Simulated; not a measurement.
# Al2InEr2Si2, PBE: a self-consistent calculation at fixed positions

Program: an electronic-structure code (development build), plane waves with its own PAW datasets. The cell is a crystal's, with a point defect. It was generated, and needn't be a real material.

## Input

Lengths are in Å, energies in eV and positions fractional. Keys for the starting density, mixing and convergence are left out.

```yaml
crystal:
  lattice:
    - [0.032773, 4.16679, 0.0045]
    - [5.264792, -2.04226, 0.017558]
    - [1.248373, 0.00269, -6.771425]
  atoms:
    - { symbol: Al, position: [0.272094, 0.632203, 0.856646] }
    - { symbol: In, position: [0.6243, 0.312232, 0.146485] }
    - { symbol: Er, position: [0.650198, 0.255672, 0.634752] }
    - { symbol: Er, position: [0.377012, 0.781046, 0.304105] }
    - { symbol: Si, position: [0.104016, 0.19065, 0.353377] }
    - { symbol: Si, position: [0.016408, 0.814332, 0.603868] }
    - { symbol: Al, position: [0.94175, 0.94558, 0.017012] }
kpoints:
  mp_grid: { grid: [5, 4, 3], shift: [0.0, 0.5, 0.0] }
magnetization:
  spin_polarized: false
scf:
  occupations: { method: fermi_dirac }
  lower_state_search: "off"
hamiltonian:
  pseudopotentials: { kind: paw }
  xc: pbe
basis:
  ecutwfc: 420
```

## Result

- Free energy: -32117.7425 eV per cell, -4588.2489 eV per atom (its zero depends on the PAW datasets)
- Energy extrapolated to zero smearing: -32117.2042 eV per cell
- Valence electrons: 71
- k-points at the start of the run: 30
- Spin: not polarised

Electrons near each atom are the smooth valence density's integral over a sphere (radii in Å: Al 1.40, In 1.40, Er 1.40, Si 1.40). The spheres may overlap, only waves up to 11 Å⁻¹ are summed, and the values aren't ionic charges.

| Atom | Electrons |
|---|---|
| Al 1 | 1.98 |
| In 2 | 11.68 |
| Er 3 | 20.01 |
| Er 4 | 20.19 |
| Si 5 | 3.56 |
| Si 6 | 3.48 |
| Al 7 | 1.94 |

Long-wave Fourier components of the smooth valence density, as its integral over the cell times exp(-iG·r), in electrons:

| h k l | d, Å | Re | Im |
|---|---|---|---|
| 0 0 1 | 6.776 | -13.8 | -12.1 |
| 0 1 0 | 5.197 | 1.45 | -8.18 |
| 0 1 1 | 4.530 | 15.2 | -0.62 |
| 1 0 0 | 3.889 | -24.0 | 6.20 |
| 1 -1 0 | 3.846 | -27.9 | -9.24 |
| 0 1 -1 | 3.810 | -21.4 | 2.59 |
| 1 0 1 | 3.471 | -10.3 | 7.72 |
| 1 -1 -1 | 3.447 | -0.54 | -4.37 |
| 0 0 2 | 3.388 | -15.7 | -13.2 |
| 1 0 -1 | 3.282 | 19.8 | -8.77 |
| 1 -1 1 | 3.252 | 19.9 | 3.95 |
| 0 1 2 | 3.101 | -29.8 | -2.28 |
| 1 1 0 | 2.685 | 25.2 | -0.91 |
| 1 -2 0 | 2.643 | 20.1 | 2.21 |

This state isn't known to be the ground state.
